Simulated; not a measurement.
# V2Cl2O2, r2SCAN: a self-consistent calculation at fixed positions

Program: an electronic-structure code (development build), plane waves with its own PAW datasets. The cell matches entry 2106692 of the Crystallography Open Database, at 0.987 times its volume per atom.

## Input

Lengths are in Å, energies in eV and positions fractional. Keys for the starting density, mixing and convergence are left out.

```yaml
crystal:
  lattice:
    - [3.76287774, 0.0, 0.0]
    - [0.0, 3.28505199, 0.0]
    - [0.0, 0.0, 7.87417008]
  atoms:
    - { symbol: V, position: [0.0, 0.5, 0.1148] }
    - { symbol: V, position: [0.5, 0.0, 0.8852] }
    - { symbol: Cl, position: [0.0, 0.0, 0.3279] }
    - { symbol: Cl, position: [0.5, 0.5, 0.6721] }
    - { symbol: O, position: [0.0, 0.0, 0.9542] }
    - { symbol: O, position: [0.5, 0.5, 0.0458] }
kpoints:
  mp_grid: { grid: [5, 6, 3], shift: [0.0, 0.0, 0.0] }
magnetization:
  spin_polarized: false
scf:
  occupations: { method: fermi_dirac }
  lower_state_search: "off"
hamiltonian:
  pseudopotentials: { kind: paw }
  xc: r2scan
basis:
  ecutwfc: 500
```

## Result

- Free energy: -9144.2146 eV per cell, -1524.0358 eV per atom (its zero depends on the PAW datasets)
- Energy extrapolated to zero smearing: -9144.0486 eV per cell
- Valence electrons: 52
- k-points at the start of the run: 24
- Spin: not polarised

Electrons near each atom are the smooth valence density's integral over a sphere (radii in Å: V 1.40, Cl 1.28, O 0.95). The spheres may overlap, only waves up to 11 Å⁻¹ are summed, and the values aren't ionic charges.

| Atom | Electrons |
|---|---|
| V 1 | 12.64 |
| V 2 | 12.64 |
| Cl 3 | 6.29 |
| Cl 4 | 6.29 |
| O 5 | 5.80 |
| O 6 | 5.80 |

Long-wave Fourier components of the smooth valence density, as its integral over the cell times exp(-iG·r), in electrons:

| h k l | d, Å | Re | Im |
|---|---|---|---|
| 0 0 1 | 7.874 | 23.0 | 0.00 |
| 0 0 2 | 3.937 | 5.74 | 0.00 |
| 1 0 1 | 3.395 | 0.00 | -16.3 |
| 1 0 -1 | 3.395 | 0.00 | 16.3 |
| 0 1 1 | 3.032 | 0.00 | 7.19 |
| 0 1 -1 | 3.032 | 0.00 | -7.19 |
| 1 0 2 | 2.720 | 0.00 | -5.79 |
| 1 0 -2 | 2.720 | 0.00 | 5.79 |
| 0 0 3 | 2.625 | 2.59 | 0.00 |
| 0 1 2 | 2.522 | 0.00 | 22.8 |
| 0 1 -2 | 2.522 | 0.00 | -22.8 |
| 1 1 0 | 2.475 | -1.47 | 0.00 |
| 1 -1 0 | 2.475 | -1.47 | 0.00 |
| 1 1 1 | 2.361 | -5.18 | 0.00 |

This state isn't known to be the ground state.
